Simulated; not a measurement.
# Se4CrNb2, PBE: a self-consistent calculation at fixed positions

Program: an electronic-structure code (development build), plane waves with its own PAW datasets. The cell is strained, with displaced atoms. It was generated, and needn't be a real material.

## Input

Lengths are in Å, energies in eV and positions fractional. Keys for the starting density, mixing and convergence are left out.

```yaml
crystal:
  lattice:
    - [-0.001237, 3.408373, 0.000536]
    - [3.893552, -1.704752, 5.382964]
    - [2.978013, -0.001927, -5.38283]
  atoms:
    - { symbol: Se, position: [0.68889, 0.284385, 0.957466] }
    - { symbol: Se, position: [0.285543, 0.707746, 0.990769] }
    - { symbol: Cr, position: [0.936881, 0.011641, 0.984746] }
    - { symbol: Se, position: [0.864788, 0.801695, 0.573424] }
    - { symbol: Se, position: [0.158397, 0.1941, 0.439394] }
    - { symbol: Nb, position: [0.319755, 0.551852, 0.329856] }
    - { symbol: Nb, position: [0.759371, 0.505372, 0.701651] }
kpoints:
  mp_grid: { grid: [6, 3, 3], shift: [0.5, 0.0, 0.5] }
magnetization:
  spin_polarized: false
scf:
  occupations: { method: fermi_dirac }
  lower_state_search: "off"
hamiltonian:
  pseudopotentials: { kind: paw }
  xc: pbe
basis:
  ecutwfc: 420
```

## Result

- Free energy: -34360.2165 eV per cell, -4908.6024 eV per atom (its zero depends on the PAW datasets)
- Energy extrapolated to zero smearing: -34360.1100 eV per cell
- Valence electrons: 104
- k-points at the start of the run: 27
- Spin: not polarised

Electrons near each atom are the smooth valence density's integral over a sphere (radii in Å: Se 1.40, Cr 1.40, Nb 1.40). The spheres may overlap, only waves up to 11 Å⁻¹ are summed, and the values aren't ionic charges.

| Atom | Electrons |
|---|---|
| Se 1 | 15.24 |
| Se 2 | 15.48 |
| Cr 3 | 13.51 |
| Se 4 | 15.69 |
| Se 5 | 15.14 |
| Nb 6 | 11.63 |
| Nb 7 | 11.90 |

Long-wave Fourier components of the smooth valence density, as its integral over the cell times exp(-iG·r), in electrons:

| h k l | d, Å | Re | Im |
|---|---|---|---|
| 0 1 0 | 6.012 | -5.96 | 2.85 |
| 0 0 1 | 5.567 | 5.85 | 7.58 |
| 0 1 -1 | 5.383 | 10.2 | -1.03 |
| 0 1 1 | 3.423 | -1.34 | -2.19 |
| 0 2 -1 | 3.295 | 11.2 | 1.68 |
| 1 -1 0 | 3.280 | 11.6 | 1.47 |
| 1 0 0 | 3.279 | 13.4 | 3.05 |
| 0 1 -2 | 3.073 | 0.30 | -0.46 |
| 0 2 0 | 3.006 | -14.8 | -7.45 |
| 1 0 -1 | 2.982 | 12.9 | 1.26 |
| 1 -1 1 | 2.980 | -13.0 | 1.30 |
| 0 0 2 | 2.784 | 33.2 | 8.82 |
| 1 -1 -1 | 2.693 | -41.4 | 5.70 |
| 0 2 -2 | 2.692 | -36.8 | 0.79 |

This state isn't known to be the ground state.
